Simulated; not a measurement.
# Cl8Pa2, PBE: a self-consistent calculation at fixed positions

Program: an electronic-structure code (development build), plane waves with its own PAW datasets. The cell is a known structure type with other elements put in, at an estimated volume. It was generated, and needn't be a real material.

## Input

Lengths are in Å, energies in eV and positions fractional. Keys for the starting density, mixing and convergence are left out.

```yaml
crystal:
  lattice:
    - [-4.183515, 4.183515, 3.772465]
    - [4.183515, -4.183515, 3.772465]
    - [4.183515, 4.183515, -3.772465]
  atoms:
    - { symbol: Cl, position: [0.361, 0.804, 0.557] }
    - { symbol: Cl, position: [0.804, 0.747, 0.443] }
    - { symbol: Cl, position: [0.747, 0.804, 0.943] }
    - { symbol: Cl, position: [0.804, 0.361, 0.057] }
    - { symbol: Cl, position: [0.639, 0.196, 0.443] }
    - { symbol: Cl, position: [0.196, 0.639, 0.943] }
    - { symbol: Cl, position: [0.253, 0.196, 0.057] }
    - { symbol: Cl, position: [0.196, 0.253, 0.557] }
    - { symbol: Pa, position: [0.125, 0.875, 0.25] }
    - { symbol: Pa, position: [0.875, 0.125, 0.75] }
kpoints:
  mp_grid: { grid: [3, 3, 3], shift: [0.0, 0.0, 0.0] }
magnetization:
  spin_polarized: false
scf:
  occupations: { method: cold, width: 0.029 }
  lower_state_search: "off"
hamiltonian:
  pseudopotentials: { kind: paw }
  xc: pbe
basis:
  ecutwfc: 420
```

## Result

- Free energy: -35949.7294 eV per cell, -3594.9729 eV per atom (its zero depends on the PAW datasets)
- Energy extrapolated to zero smearing: -35949.7283 eV per cell
- Valence electrons: 82
- k-points at the start of the run: 6
- Spin: not polarised

Electrons near each atom are the smooth valence density's integral over a sphere (radii in Å: Cl 1.28, Pa 1.40). The spheres may overlap, only waves up to 11 Å⁻¹ are summed, and the values aren't ionic charges.

| Atom | Electrons |
|---|---|
| Cl 1 | 6.26 |
| Cl 2 | 6.26 |
| Cl 3 | 6.26 |
| Cl 4 | 6.26 |
| Cl 5 | 6.26 |
| Cl 6 | 6.26 |
| Cl 7 | 6.26 |
| Cl 8 | 6.26 |
| Pa 9 | 9.68 |
| Pa 10 | 9.68 |

Long-wave Fourier components of the smooth valence density, as its integral over the cell times exp(-iG·r), in electrons:

| h k l | d, Å | Re | Im |
|---|---|---|---|
| 0 1 0 | 5.603 | 13.1 | 0.00 |
| 0 1 -1 | 5.603 | -13.1 | 0.00 |
| 1 0 0 | 5.603 | 13.1 | 0.00 |
| 1 0 -1 | 5.603 | 13.1 | 0.00 |
| 1 -1 1 | 4.184 | -19.2 | 0.00 |
| 1 -1 -1 | 4.184 | 19.2 | 0.00 |
| 0 1 1 | 3.352 | -1.47 | 0.00 |
| 0 1 -2 | 3.352 | 1.47 | 0.00 |
| 1 0 1 | 3.352 | 1.47 | 0.00 |
| 1 0 -2 | 3.352 | 1.47 | 0.00 |
| 1 -2 0 | 3.352 | 1.47 | 0.00 |
| 1 -2 1 | 3.352 | 1.47 | 0.00 |
| 2 -1 0 | 3.352 | 1.47 | 0.00 |
| 2 -1 -1 | 3.352 | -1.47 | 0.00 |

This state isn't known to be the ground state.
